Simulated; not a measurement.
# Ag4Tb2, PBE: a self-consistent calculation at fixed positions

Program: an electronic-structure code (development build), plane waves with its own PAW datasets. The cell is a known structure type with other elements put in, then strained and with its atoms displaced. It was generated, and needn't be a real material.

## Input

Lengths are in Å, energies in eV and positions fractional. Keys for the starting density, mixing and convergence are left out.

```yaml
crystal:
  lattice:
    - [0.205116, 4.106047, 4.086395]
    - [4.071463, 0.093929, 4.197582]
    - [4.021185, 4.166955, 0.144208]
  atoms:
    - { symbol: Ag, position: [0.616631, 0.644199, 0.62811] }
    - { symbol: Ag, position: [0.133021, 0.628831, 0.630164] }
    - { symbol: Ag, position: [0.682149, 0.593628, 0.142611] }
    - { symbol: Ag, position: [0.632086, 0.116592, 0.650564] }
    - { symbol: Tb, position: [0.999855, 0.988843, 0.044651] }
    - { symbol: Tb, position: [0.280868, 0.18121, 0.268166] }
kpoints:
  mp_grid: { grid: [4, 4, 4], shift: [0.0, 0.0, 0.5] }
magnetization:
  spin_polarized: false
scf:
  occupations: { method: fermi_dirac }
  lower_state_search: "off"
hamiltonian:
  pseudopotentials: { kind: paw }
  xc: pbe
basis:
  ecutwfc: 420
```

## Result

- Free energy: -50240.8674 eV per cell, -8373.4779 eV per atom (its zero depends on the PAW datasets)
- Energy extrapolated to zero smearing: -50240.0072 eV per cell
- Valence electrons: 114
- k-points at the start of the run: 32
- Spin: not polarised

Electrons near each atom are the smooth valence density's integral over a sphere (radii in Å: Ag 1.40, Tb 1.40). The spheres may overlap, only waves up to 11 Å⁻¹ are summed, and the values aren't ionic charges.

| Atom | Electrons |
|---|---|
| Ag 1 | 18.12 |
| Ag 2 | 18.15 |
| Ag 3 | 18.15 |
| Ag 4 | 18.13 |
| Tb 5 | 16.85 |
| Tb 6 | 16.87 |

Long-wave Fourier components of the smooth valence density, as its integral over the cell times exp(-iG·r), in electrons:

| h k l | d, Å | Re | Im |
|---|---|---|---|
| 1 1 1 | 4.829 | -14.2 | -5.23 |
| 0 1 0 | 4.681 | -0.90 | 9.65 |
| 0 0 1 | 4.601 | -8.53 | 4.46 |
| 1 0 0 | 4.507 | -6.30 | 10.3 |
| 1 0 1 | 4.087 | 5.64 | -0.97 |
| 1 1 0 | 4.064 | -2.10 | -2.14 |
| 0 1 1 | 3.936 | -2.22 | -7.23 |
| 1 2 1 | 2.921 | 21.2 | 5.71 |
| 2 1 1 | 2.891 | 19.8 | -10.4 |
| 1 1 2 | 2.891 | 21.5 | -4.79 |
| 0 1 -1 | 2.873 | 21.0 | 2.28 |
| 1 -1 0 | 2.782 | 17.9 | -9.96 |
| 1 0 -1 | 2.741 | 21.5 | 7.47 |
| 2 2 1 | 2.503 | 28.7 | -26.9 |

This state isn't known to be the ground state.
